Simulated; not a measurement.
# F6MnSn, r2SCAN +U: a self-consistent calculation at fixed positions

Program: an electronic-structure code (development build), plane waves with its own PAW datasets. The cell is a known structure type with other elements put in, then strained and with its atoms displaced. It was generated, and needn't be a real material.

## Input

Lengths are in Å, energies in eV and positions fractional. Keys for the starting density, mixing and convergence are left out.

```yaml
crystal:
  lattice:
    - [5.080678, -0.030001, -0.083487]
    - [-2.56632, 4.432806, 0.010512]
    - [-0.057667, -2.977592, 4.585039]
  atoms:
    - { symbol: F, position: [0.346403, 0.165503, 0.235736] }
    - { symbol: F, position: [0.979987, 0.382796, 0.258764] }
    - { symbol: F, position: [0.824521, 0.816932, 0.261508] }
    - { symbol: F, position: [0.597829, 0.779313, 0.742736] }
    - { symbol: F, position: [0.966975, 0.544458, 0.777641] }
    - { symbol: F, position: [0.177106, 0.142978, 0.706422] }
    - { symbol: Mn, position: [0.510862, 0.068768, 0.543599], spin: -2.08 }
    - { symbol: Sn, position: [0.94136, 0.984965, 0.969339] }
kpoints:
  mp_grid: { grid: [4, 5, 4], shift: [0.0, 0.5, 0.5] }
magnetization:
  spin_polarized: true
scf:
  occupations: { method: fermi_dirac }
  lower_state_search: "off"
hamiltonian:
  pseudopotentials: { kind: paw }
  xc: r2scan
  hubbard: { projectors: atomic, sites: [{ species: Mn, l: d, u_eff: 3.34 }] }
basis:
  ecutwfc: 500
```

## Result

- Free energy: -14800.6797 eV per cell, -1850.0850 eV per atom (its zero depends on the PAW datasets)
- Valence electrons: 71
- Spin: collinear
- Total spin moment of the cell: about -5.0 μB

Electrons near each atom are the smooth valence density's integral over a sphere (radii in Å: F 0.96, Mn 1.40, Sn 1.40). The spheres may overlap, only waves up to 11 Å⁻¹ are summed, and the values aren't ionic charges. The spin moments are the program's own, from other spheres that don't overlap.

| Atom | Electrons | Spin moment, μB |
|---|---|---|
| F 1 | 6.78 | -0.01 |
| F 2 | 6.83 | 0.00 |
| F 3 | 6.73 | 0.00 |
| F 4 | 7.05 | -0.01 |
| F 5 | 6.76 | -0.02 |
| F 6 | 6.76 | -0.02 |
| Mn 7 | 13.68 | -4.23 |
| Sn 8 | 14.12 | 0.00 |

Eigenvalues of the Hubbard occupation matrices (spin up; spin down):

- Mn 7 3d: 0.03 0.03 0.04 0.08 0.09; 0.99 1.00 1.00 1.00 1.00

Long-wave Fourier components of the smooth valence density, as its integral over the cell times exp(-iG·r), in electrons:

| h k l | d, Å | Re | Im |
|---|---|---|---|
| 0 0 1 | 4.562 | -2.73 | 4.81 |
| 1 -1 0 | 4.238 | 5.54 | -2.60 |
| 0 1 -1 | 4.222 | 3.34 | 3.75 |
| 1 0 0 | 4.129 | 6.72 | 4.87 |
| 1 0 -1 | 3.750 | 18.1 | 6.41 |
| 0 1 0 | 3.687 | 19.5 | -4.77 |
| 1 -1 1 | 3.680 | 13.1 | 3.31 |
| 1 -1 -1 | 2.736 | 16.3 | 6.07 |
| 0 1 -2 | 2.724 | 20.1 | 3.28 |
| 1 0 1 | 2.651 | 16.3 | -0.35 |
| 1 -2 1 | 2.561 | -0.97 | 11.9 |
| 2 -1 0 | 2.539 | 0.64 | 3.90 |
| 1 1 -1 | 2.534 | 7.76 | 0.39 |
| 1 0 -2 | 2.359 | -4.11 | -7.26 |

This state isn't known to be the ground state.
